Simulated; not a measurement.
# MnSb, PBE: a self-consistent calculation at fixed positions

Program: an electronic-structure code (development build), plane waves with its own PAW datasets. The cell is a known structure type with other elements put in, at an estimated volume. It was generated, and needn't be a real material.

## Input

Lengths are in Å, energies in eV and positions fractional. Keys for the starting density, mixing and convergence are left out.

```yaml
crystal:
  lattice:
    - [3.404209, 0.0, 0.0]
    - [0.0, 3.404209, 0.0]
    - [0.0, 0.0, 3.404209]
  atoms:
    - { symbol: Mn, position: [0.0, 0.0, 0.0] }
    - { symbol: Sb, position: [0.5, 0.5, 0.5] }
kpoints:
  mp_grid: { grid: [5, 5, 5], shift: [0.0, 0.0, 0.0] }
magnetization:
  spin_polarized: false
scf:
  occupations: { method: gaussian, width: 0.0166 }
  lower_state_search: "off"
hamiltonian:
  pseudopotentials: { kind: paw }
  xc: pbe
basis:
  ecutwfc: 420
```

## Result

- Free energy: -10381.8500 eV per cell, -5190.9250 eV per atom (its zero depends on the PAW datasets)
- Energy extrapolated to zero smearing: -10381.8493 eV per cell
- Valence electrons: 30
- k-points at the start of the run: 10
- Spin: not polarised

Electrons near each atom are the smooth valence density's integral over a sphere (radii in Å: Mn 1.40, Sb 1.40). The spheres may overlap, only waves up to 11 Å⁻¹ are summed, and the values aren't ionic charges.

| Atom | Electrons |
|---|---|
| Mn 1 | 14.18 |
| Sb 2 | 13.04 |

Long-wave Fourier components of the smooth valence density, as its integral over the cell times exp(-iG·r), in electrons:

| h k l | d, Å | Re | Im |
|---|---|---|---|
| 0 0 1 | 3.404 | 1.42 | 0.00 |
| 0 1 0 | 3.404 | 1.42 | 0.00 |
| 1 0 0 | 3.404 | 1.42 | 0.00 |
| 0 1 1 | 2.407 | 16.1 | 0.00 |
| 0 1 -1 | 2.407 | 16.1 | 0.00 |
| 1 0 1 | 2.407 | 16.1 | 0.00 |
| 1 0 -1 | 2.407 | 16.1 | 0.00 |
| 1 1 0 | 2.407 | 16.1 | 0.00 |
| 1 -1 0 | 2.407 | 16.1 | 0.00 |
| 1 1 1 | 1.965 | 1.65 | 0.00 |
| 1 1 -1 | 1.965 | 1.65 | 0.00 |
| 1 -1 1 | 1.965 | 1.65 | 0.00 |
| 1 -1 -1 | 1.965 | 1.65 | 0.00 |
| 0 0 2 | 1.702 | 11.0 | 0.00 |

This state isn't known to be the ground state.
